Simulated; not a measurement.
# F6VCs2, r2SCAN: a self-consistent calculation at fixed positions

Program: an electronic-structure code (development build), plane waves with its own PAW datasets. The cell is a known structure type with other elements put in, at an estimated volume. It was generated, and needn't be a real material.

## Input

Lengths are in Å, energies in eV and positions fractional. Keys for the starting density, mixing and convergence are left out.

```yaml
crystal:
  lattice:
    - [0.0, 4.52031914, 4.52031914]
    - [4.52031914, 0.0, 4.52031914]
    - [4.52031914, 4.52031914, 0.0]
  atoms:
    - { symbol: F, position: [0.808, 0.192, 0.192] }
    - { symbol: F, position: [0.192, 0.808, 0.192] }
    - { symbol: F, position: [0.192, 0.808, 0.808] }
    - { symbol: F, position: [0.808, 0.192, 0.808] }
    - { symbol: F, position: [0.192, 0.192, 0.808] }
    - { symbol: F, position: [0.808, 0.808, 0.192] }
    - { symbol: V, position: [0.0, 0.0, 0.0] }
    - { symbol: Cs, position: [0.25, 0.25, 0.25] }
    - { symbol: Cs, position: [0.75, 0.75, 0.75] }
kpoints:
  mp_grid: { grid: [4, 4, 4], shift: [0.0, 0.0, 0.0] }
magnetization:
  spin_polarized: false
scf:
  occupations: { method: fermi_dirac }
  lower_state_search: "off"
hamiltonian:
  pseudopotentials: { kind: paw }
  xc: r2scan
basis:
  ecutwfc: 500
```

## Result

- Free energy: -19157.6692 eV per cell, -2128.6299 eV per atom (its zero depends on the PAW datasets)
- Energy extrapolated to zero smearing: -19157.5358 eV per cell
- Valence electrons: 73
- k-points at the start of the run: 8
- Spin: not polarised

Electrons near each atom are the smooth valence density's integral over a sphere (radii in Å: F 0.96, V 1.40, Cs 1.40). The spheres may overlap, only waves up to 11 Å⁻¹ are summed, and the values aren't ionic charges.

| Atom | Electrons |
|---|---|
| F 1 | 6.81 |
| F 2 | 6.81 |
| F 3 | 6.81 |
| F 4 | 6.81 |
| F 5 | 6.81 |
| F 6 | 6.81 |
| V 7 | 15.91 |
| Cs 8 | 6.68 |
| Cs 9 | 6.68 |

Long-wave Fourier components of the smooth valence density, as the integral over the cell of the density times exp(-iG·r), in electrons:

| h k l | d, Å | Re | Im |
|---|---|---|---|
| 0 0 1 | 5.220 | 24.6 | 0.00 |
| 0 1 0 | 5.220 | 24.6 | 0.00 |
| 1 0 0 | 5.220 | 24.6 | 0.00 |
| 1 1 1 | 5.220 | 24.6 | 0.00 |
| 0 1 1 | 4.520 | 15.5 | 0.00 |
| 1 0 1 | 4.520 | 15.5 | 0.00 |
| 1 1 0 | 4.520 | 15.5 | 0.00 |
| 0 1 -1 | 3.196 | 9.60 | 0.00 |
| 1 0 -1 | 3.196 | 9.60 | 0.00 |
| 1 1 2 | 3.196 | 9.60 | 0.00 |
| 1 -1 0 | 3.196 | 9.60 | 0.00 |
| 1 2 1 | 3.196 | 9.60 | 0.00 |
| 2 1 1 | 3.196 | 9.60 | 0.00 |
| 0 1 2 | 2.726 | 5.74 | 0.00 |

This state isn't known to be the ground state.
